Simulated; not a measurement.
# Cr4O6, PBE0: a self-consistent calculation at fixed positions

Program: an electronic-structure code (development build), plane waves with its own PAW datasets. The cell is strained, with displaced atoms. It was generated, and needn't be a real material.

## Input

Lengths are in Å, energies in eV and positions fractional. Keys for the starting density, mixing and convergence are left out.

```yaml
crystal:
  lattice:
    - [5.35897276, 0.02374944, 0.04135275]
    - [3.09323094, 4.48352062, 0.00505808]
    - [3.11241151, 1.62554686, 4.13809374]
  atoms:
    - { symbol: Cr, position: [0.10293769, 0.11263488, 0.09517061] }
    - { symbol: Cr, position: [0.39732832, 0.39928409, 0.39846323] }
    - { symbol: Cr, position: [0.90441642, 0.90226372, 0.88517083] }
    - { symbol: Cr, position: [0.59322134, 0.59593508, 0.61379604] }
    - { symbol: O, position: [0.69626331, 0.80098799, 0.2536025] }
    - { symbol: O, position: [0.24821774, 0.7038099, 0.79973032] }
    - { symbol: O, position: [0.80640674, 0.25294791, 0.69790463] }
    - { symbol: O, position: [0.30443292, 0.19968789, 0.75085579] }
    - { symbol: O, position: [0.75744211, 0.29926543, 0.18987574] }
    - { symbol: O, position: [0.19979994, 0.75178616, 0.29835258] }
kpoints:
  mp_grid: { grid: [3, 3, 3], shift: [0, 0, 0] }
magnetization:
  spin_polarized: false
scf:
  occupations: { method: fermi_dirac, width: 0.0569 }
hamiltonian:
  pseudopotentials: { kind: paw }
  xc: pbe0
basis:
  ecutwfc: 420
```

## Result

The hybrid ran on the mesh above. Its free energy and density were then corrected to a 5×4×5 mesh, by adding the change that a PBE run showed between the two meshes.

- Free energy: -16884.1998 eV per cell, -1688.4200 eV per atom (its zero depends on the PAW datasets)
- Valence electrons: 92
- k-points at the start of the run: 14
- Spin: not polarised

Electrons near each atom are the smooth valence density's integral over a sphere (radii in Å: Cr 1.40, O 0.95). The spheres may overlap, only waves up to 11 Å⁻¹ are summed, and the values aren't ionic charges.

| Atom | Electrons |
|---|---|
| Cr 1 | 18.64 |
| Cr 2 | 18.23 |
| Cr 3 | 18.37 |
| Cr 4 | 18.59 |
| O 5 | 6.27 |
| O 6 | 6.70 |
| O 7 | 6.48 |
| O 8 | 6.54 |
| O 9 | 6.54 |
| O 10 | 6.34 |

Long-wave Fourier components of the smooth valence density, as its integral over the cell times exp(-iG·r), in electrons:

| h k l | d, Å | Re | Im |
|---|---|---|---|
| 1 1 1 | 4.580 | -0.48 | 0.12 |
| 0 1 0 | 4.169 | -0.44 | -1.03 |
| 0 0 1 | 4.121 | 0.40 | 1.77 |
| 1 0 0 | 4.074 | 0.15 | -0.98 |
| 1 0 1 | 3.669 | 20.6 | 0.24 |
| 0 1 1 | 3.666 | 19.9 | -0.47 |
| 1 1 0 | 3.636 | 21.6 | -0.65 |
| 1 2 1 | 2.710 | -36.6 | 0.43 |
| 1 1 2 | 2.697 | -36.8 | -0.78 |
| 2 1 1 | 2.659 | -35.4 | 0.34 |
| 0 1 -1 | 2.512 | 24.6 | -1.09 |
| 1 -1 0 | 2.501 | 24.5 | 0.74 |
| 1 0 -1 | 2.469 | 24.5 | -0.20 |
| 1 2 2 | 2.332 | -0.17 | -0.42 |

This state isn't known to be the ground state.
